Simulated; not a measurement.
# Sn2LaNi2, PBEsol: a self-consistent calculation at fixed positions

Program: an electronic-structure code (development build), plane waves with its own PAW datasets. The cell matches entry 1539400 of the Crystallography Open Database, at 1.016 times its volume per atom.

## Input

Lengths are in Å, energies in eV and positions fractional. Keys for the starting density, mixing and convergence are left out.

```yaml
crystal:
  lattice:
    - [0.0, 4.484257, 0.0]
    - [4.484257, 0.0, 0.0]
    - [2.242128, 2.242128, -5.121562]
  atoms:
    - { symbol: Sn, position: [0.375, 0.375, 0.25] }
    - { symbol: Sn, position: [0.625, 0.625, 0.75] }
    - { symbol: La, position: [0.0, 0.0, 0.0] }
    - { symbol: Ni, position: [0.75, 0.25, 0.5] }
    - { symbol: Ni, position: [0.25, 0.75, 0.5] }
kpoints:
  mp_grid: { grid: [5, 5, 4], shift: [0.0, 0.0, 0.5] }
magnetization:
  spin_polarized: false
scf:
  occupations: { method: methfessel_paxton, width: 0.0915 }
  lower_state_search: "off"
hamiltonian:
  pseudopotentials: { kind: paw }
  xc: pbesol
basis:
  ecutwfc: 420
```

## Result

- Free energy: -29673.0544 eV per cell, -5934.6109 eV per atom (its zero depends on the PAW datasets)
- Energy extrapolated to zero smearing: -29673.0550 eV per cell
- Valence electrons: 75
- k-points at the start of the run: 30
- Spin: not polarised

Electrons near each atom are the smooth valence density's integral over a sphere (radii in Å: Sn 1.40, La 1.40, Ni 1.38). The spheres may overlap, only waves up to 11 Å⁻¹ are summed, and the values aren't ionic charges.

| Atom | Electrons |
|---|---|
| Sn 1 | 12.59 |
| Sn 2 | 12.59 |
| La 3 | 8.11 |
| Ni 4 | 17.61 |
| Ni 5 | 17.61 |

Long-wave Fourier components of the smooth valence density, as its integral over the cell times exp(-iG·r), in electrons:

| h k l | d, Å | Re | Im |
|---|---|---|---|
| 0 0 1 | 5.122 | -25.0 | 0.00 |
| 0 1 0 | 4.108 | -8.34 | 0.00 |
| 1 0 0 | 4.108 | -8.34 | 0.00 |
| 0 1 1 | 4.108 | -8.34 | 0.00 |
| 1 0 1 | 4.108 | -8.34 | 0.00 |
| 1 -1 0 | 3.171 | -6.61 | 0.00 |
| 1 1 1 | 3.171 | -6.61 | 0.00 |
| 0 1 -1 | 2.716 | 13.8 | 0.00 |
| 1 0 -1 | 2.716 | 13.8 | 0.00 |
| 0 1 2 | 2.716 | 13.8 | 0.00 |
| 1 0 2 | 2.716 | 13.8 | 0.00 |
| 1 1 0 | 2.696 | 29.0 | 0.00 |
| 1 -1 1 | 2.696 | 29.0 | 0.00 |
| 1 -1 -1 | 2.696 | 29.0 | 0.00 |

This state isn't known to be the ground state.
